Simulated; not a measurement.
# Pd4H16Rb8, r2SCAN: a self-consistent calculation at fixed positions

Program: an electronic-structure code (development build), plane waves with its own PAW datasets. The cell is disordered. It was generated, and needn't be a real material.

## Input

Lengths are in Å, energies in eV and positions fractional. Keys for the starting density, mixing and convergence are left out.

```yaml
crystal:
  lattice:
    - [10.110517, -0.24818, -0.307892]
    - [1.623061, 7.074874, -0.208226]
    - [-0.985375, 2.432551, 8.704455]
  atoms:
    - { symbol: Pd, position: [0.746063, 0.877102, 0.740574] }
    - { symbol: Pd, position: [0.840651, 0.996642, 0.452219] }
    - { symbol: Pd, position: [0.52684, 0.509529, 0.330341] }
    - { symbol: Pd, position: [0.555187, 0.230668, 0.090065] }
    - { symbol: H, position: [0.547086, 0.832462, 0.884741] }
    - { symbol: H, position: [0.50363, 0.213485, 0.335081] }
    - { symbol: H, position: [0.980637, 0.404162, 0.894825] }
    - { symbol: H, position: [0.230277, 0.853879, 0.318265] }
    - { symbol: H, position: [0.05449, 0.680649, 0.027731] }
    - { symbol: H, position: [0.111906, 0.228739, 0.846021] }
    - { symbol: H, position: [0.944907, 0.731127, 0.357903] }
    - { symbol: H, position: [0.529949, 0.377257, 0.846011] }
    - { symbol: H, position: [0.898662, 0.607695, 0.857547] }
    - { symbol: H, position: [0.501776, 0.857845, 0.319643] }
    - { symbol: H, position: [0.417177, 0.357229, 0.726456] }
    - { symbol: H, position: [0.19857, 0.478012, 0.367376] }
    - { symbol: H, position: [0.376121, 0.481318, 0.851114] }
    - { symbol: H, position: [0.620473, 0.084715, 0.454945] }
    - { symbol: H, position: [0.549922, 0.243065, 0.673134] }
    - { symbol: H, position: [0.946213, 0.499403, 0.442015] }
    - { symbol: Rb, position: [0.800586, 0.335229, 0.6704] }
    - { symbol: Rb, position: [0.137732, 0.153522, 0.527985] }
    - { symbol: Rb, position: [0.459083, 0.719765, 0.625935] }
    - { symbol: Rb, position: [0.314662, 0.810797, 0.999792] }
    - { symbol: Rb, position: [0.923759, 0.011073, 0.096638] }
    - { symbol: Rb, position: [0.756685, 0.560661, 0.089327] }
    - { symbol: Rb, position: [0.09677, 0.622624, 0.686575] }
    - { symbol: Rb, position: [0.213498, 0.308983, 0.115099] }
kpoints:
  mp_grid: { grid: [2, 3, 2], shift: [0.0, 0.5, 0.0] }
magnetization:
  spin_polarized: false
scf:
  occupations: { method: fermi_dirac }
  lower_state_search: "off"
hamiltonian:
  pseudopotentials: { kind: paw }
  xc: r2scan
basis:
  ecutwfc: 500
```

## Result

- Free energy: -54404.9282 eV per cell, -1943.0331 eV per atom (its zero depends on the PAW datasets)
- Energy extrapolated to zero smearing: -54404.7630 eV per cell
- Valence electrons: 160
- k-points at the start of the run: 8
- Spin: not polarised

Electrons near each atom are the smooth valence density's integral over a sphere (radii in Å: Pd 1.40, H 0.66, Rb 1.40). The spheres may overlap, only waves up to 11 Å⁻¹ are summed, and the values aren't ionic charges.

| Atom | Electrons |
|---|---|
| Pd 1 | 16.99 |
| Pd 2 | 17.02 |
| Pd 3 | 16.94 |
| Pd 4 | 16.95 |
| H 5 | 0.57 |
| H 6 | 0.51 |
| H 7 | 0.53 |
| H 8 | 0.53 |
| H 9 | 0.58 |
| H 10 | 0.57 |
| H 11 | 0.48 |
| H 12 | 0.49 |
| H 13 | 0.52 |
| H 14 | 0.51 |
| H 15 | 0.46 |
| H 16 | 0.53 |
| H 17 | 0.54 |
| H 18 | 0.47 |
| H 19 | 0.49 |
| H 20 | 0.53 |
| Rb 21 | 7.47 |
| Rb 22 | 7.46 |
| Rb 23 | 7.48 |
| Rb 24 | 7.46 |
| Rb 25 | 7.46 |
| Rb 26 | 7.46 |
| Rb 27 | 7.47 |
| Rb 28 | 7.47 |

Long-wave Fourier components of the smooth valence density, as its integral over the cell times exp(-iG·r), in electrons:

| h k l | d, Å | Re | Im |
|---|---|---|---|
| 1 0 0 | 9.725 | -12.9 | 30.5 |
| 0 0 1 | 8.722 | -4.54 | -3.62 |
| 1 0 -1 | 7.227 | -4.97 | -26.1 |
| 0 1 0 | 6.897 | 4.65 | -1.64 |
| 1 1 0 | 6.389 | 19.2 | 21.9 |
| 0 1 1 | 6.200 | -28.3 | 1.43 |
| 1 0 1 | 5.945 | -17.8 | 6.93 |
| 1 1 1 | 5.418 | -10.0 | -19.0 |
| 1 -1 0 | 5.084 | 24.5 | 12.8 |
| 1 -1 -1 | 5.056 | 1.35 | -9.55 |
| 1 1 -1 | 4.925 | -11.3 | 24.0 |
| 2 0 0 | 4.862 | -0.18 | -0.57 |
| 0 1 -1 | 4.861 | 13.5 | -18.4 |
| 2 0 -1 | 4.648 | 2.32 | 15.7 |

This state isn't known to be the ground state.
